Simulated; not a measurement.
# Zr6Bi6, r2SCAN: a self-consistent calculation at fixed positions

Program: an electronic-structure code (development build), plane waves with its own PAW datasets. The cell is strained, with displaced atoms. It was generated, and needn't be a real material.

## Input

Lengths are in Å, energies in eV and positions fractional. Keys for the starting density, mixing and convergence are left out.

```yaml
crystal:
  lattice:
    - [3.974892, -0.096781, 0.07439]
    - [2.122533, -5.3416, 0.165253]
    - [-0.276214, 0.340657, -14.496343]
  atoms:
    - { symbol: Zr, position: [0.068039, 0.858748, 0.886484] }
    - { symbol: Zr, position: [0.932915, 0.136209, 0.392465] }
    - { symbol: Zr, position: [0.917285, 0.142787, 0.108253] }
    - { symbol: Zr, position: [0.071532, 0.863726, 0.610063] }
    - { symbol: Zr, position: [0.404958, 0.22002, 0.750904] }
    - { symbol: Zr, position: [0.614222, 0.781677, 0.251257] }
    - { symbol: Bi, position: [0.658115, 0.648626, 0.747043] }
    - { symbol: Bi, position: [0.340727, 0.345818, 0.254273] }
    - { symbol: Bi, position: [0.64096, 0.732361, 0.450342] }
    - { symbol: Bi, position: [0.36473, 0.271544, 0.951994] }
    - { symbol: Bi, position: [0.356543, 0.264578, 0.548147] }
    - { symbol: Bi, position: [0.644385, 0.72166, 0.049526] }
kpoints:
  mp_grid: { grid: [5, 4, 2], shift: [0.0, 0.5, 0.0] }
magnetization:
  spin_polarized: false
scf:
  occupations: { method: fermi_dirac }
  lower_state_search: "off"
hamiltonian:
  pseudopotentials: { kind: paw }
  xc: r2scan
basis:
  ecutwfc: 500
```

## Result

- Free energy: -99641.7091 eV per cell, -8303.4758 eV per atom (its zero depends on the PAW datasets)
- Energy extrapolated to zero smearing: -99641.5923 eV per cell
- Valence electrons: 162
- k-points at the start of the run: 20
- Spin: not polarised

Electrons near each atom are the smooth valence density's integral over a sphere (radii in Å: Zr 1.40, Bi 1.40). The spheres may overlap, only waves up to 11 Å⁻¹ are summed, and the values aren't ionic charges.

| Atom | Electrons |
|---|---|
| Zr 1 | 9.92 |
| Zr 2 | 9.96 |
| Zr 3 | 9.92 |
| Zr 4 | 9.94 |
| Zr 5 | 9.95 |
| Zr 6 | 9.94 |
| Bi 7 | 13.14 |
| Bi 8 | 13.12 |
| Bi 9 | 13.07 |
| Bi 10 | 13.06 |
| Bi 11 | 13.07 |
| Bi 12 | 13.04 |

Long-wave Fourier components of the smooth valence density, as its integral over the cell times exp(-iG·r), in electrons:

| h k l | d, Å | Re | Im |
|---|---|---|---|
| 0 0 1 | 14.477 | -0.87 | 0.17 |
| 0 0 2 | 7.238 | 3.85 | 0.56 |
| 0 1 0 | 5.284 | 7.41 | -0.42 |
| 0 1 -1 | 5.040 | 3.40 | -0.28 |
| 0 1 1 | 4.891 | -6.13 | -0.14 |
| 0 0 3 | 4.826 | 1.08 | -1.05 |
| 0 1 -2 | 4.365 | 8.56 | -0.91 |
| 0 1 2 | 4.177 | 8.72 | -0.48 |
| 1 1 0 | 3.776 | -18.0 | 0.81 |
| 1 1 -1 | 3.700 | 8.55 | -0.37 |
| 1 0 0 | 3.658 | -19.9 | 1.32 |
| 0 1 -3 | 3.648 | -13.8 | -0.74 |
| 0 0 4 | 3.619 | 19.5 | -1.19 |
| 1 1 1 | 3.610 | -6.35 | 2.04 |

This state isn't known to be the ground state.
